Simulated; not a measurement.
# Mn2Bi2, a composed functional: a self-consistent calculation at fixed positions

Program: an electronic-structure code (development build), plane waves with its own PAW datasets. The cell matches entry 9008899 of the Crystallography Open Database, at 1.036 times its volume per atom.

## Input

Lengths are in Å, energies in eV and positions fractional. Keys for the starting density, mixing and convergence are left out.

```yaml
crystal:
  lattice:
    - [4.350518, 0.0, 0.0]
    - [-2.175259, 3.76766, 0.0]
    - [0.0, 0.0, 6.1919]
  atoms:
    - { symbol: Mn, position: [0.0, 0.0, 0.0], spin: 4.5 }
    - { symbol: Mn, position: [0.0, 0.0, 0.5], spin: -4.5 }
    - { symbol: Bi, position: [0.33333, 0.66667, 0.25] }
    - { symbol: Bi, position: [0.66666, 0.33333, 0.75] }
kpoints:
  mp_grid: { grid: [5, 5, 3], shift: [0, 0, 0] }
magnetization:
  spin_polarized: true
scf:
  occupations: { method: gaussian, width: 0.0163 }
hamiltonian:
  pseudopotentials: { kind: paw }
  xc: { preset: r2scan0, exx: 0.369 }
basis:
  ecutwfc: 500
```

## Result

- Free energy: -32620.0980 eV per cell, -8155.0245 eV per atom (its zero depends on the PAW datasets)
- Energy extrapolated to zero smearing: -32620.0980 eV per cell
- Valence electrons: 60
- k-points at the start of the run: 12
- Spin: collinear
- Total spin moment of the cell: about 8.2 μB

Electrons near each atom are the smooth valence density's integral over a sphere (radii in Å: Mn 1.40, Bi 1.40). The spheres may overlap, only waves up to 11 Å⁻¹ are summed, and the values aren't ionic charges. The spin moments are the program's own, from other spheres that don't overlap.

| Atom | Electrons | Spin moment, μB |
|---|---|---|
| Mn 1 | 13.87 | 4.56 |
| Mn 2 | 13.87 | 4.56 |
| Bi 3 | 12.96 | -0.30 |
| Bi 4 | 12.96 | -0.30 |

Long-wave Fourier components of the smooth valence density, as its integral over the cell times exp(-iG·r), in electrons:

| h k l | d, Å | Re | Im |
|---|---|---|---|
| 0 1 0 | 3.768 | 13.3 | 0.00 |
| 1 0 0 | 3.768 | 13.3 | 0.00 |
| 1 -1 0 | 3.768 | 13.3 | 0.00 |
| 0 1 1 | 3.219 | 14.7 | 0.00 |
| 0 1 -1 | 3.219 | -14.7 | 0.00 |
| 1 0 1 | 3.219 | -14.7 | 0.00 |
| 1 0 -1 | 3.219 | 14.7 | 0.00 |
| 1 -1 1 | 3.219 | 14.7 | 0.00 |
| 1 -1 -1 | 3.219 | -14.7 | 0.00 |
| 0 0 2 | 3.096 | 4.51 | 0.00 |
| 0 1 2 | 2.392 | 23.5 | 0.00 |
| 0 1 -2 | 2.392 | 23.5 | 0.00 |
| 1 0 2 | 2.392 | 23.5 | 0.00 |
| 1 0 -2 | 2.392 | 23.5 | 0.00 |

This state isn't known to be the ground state.
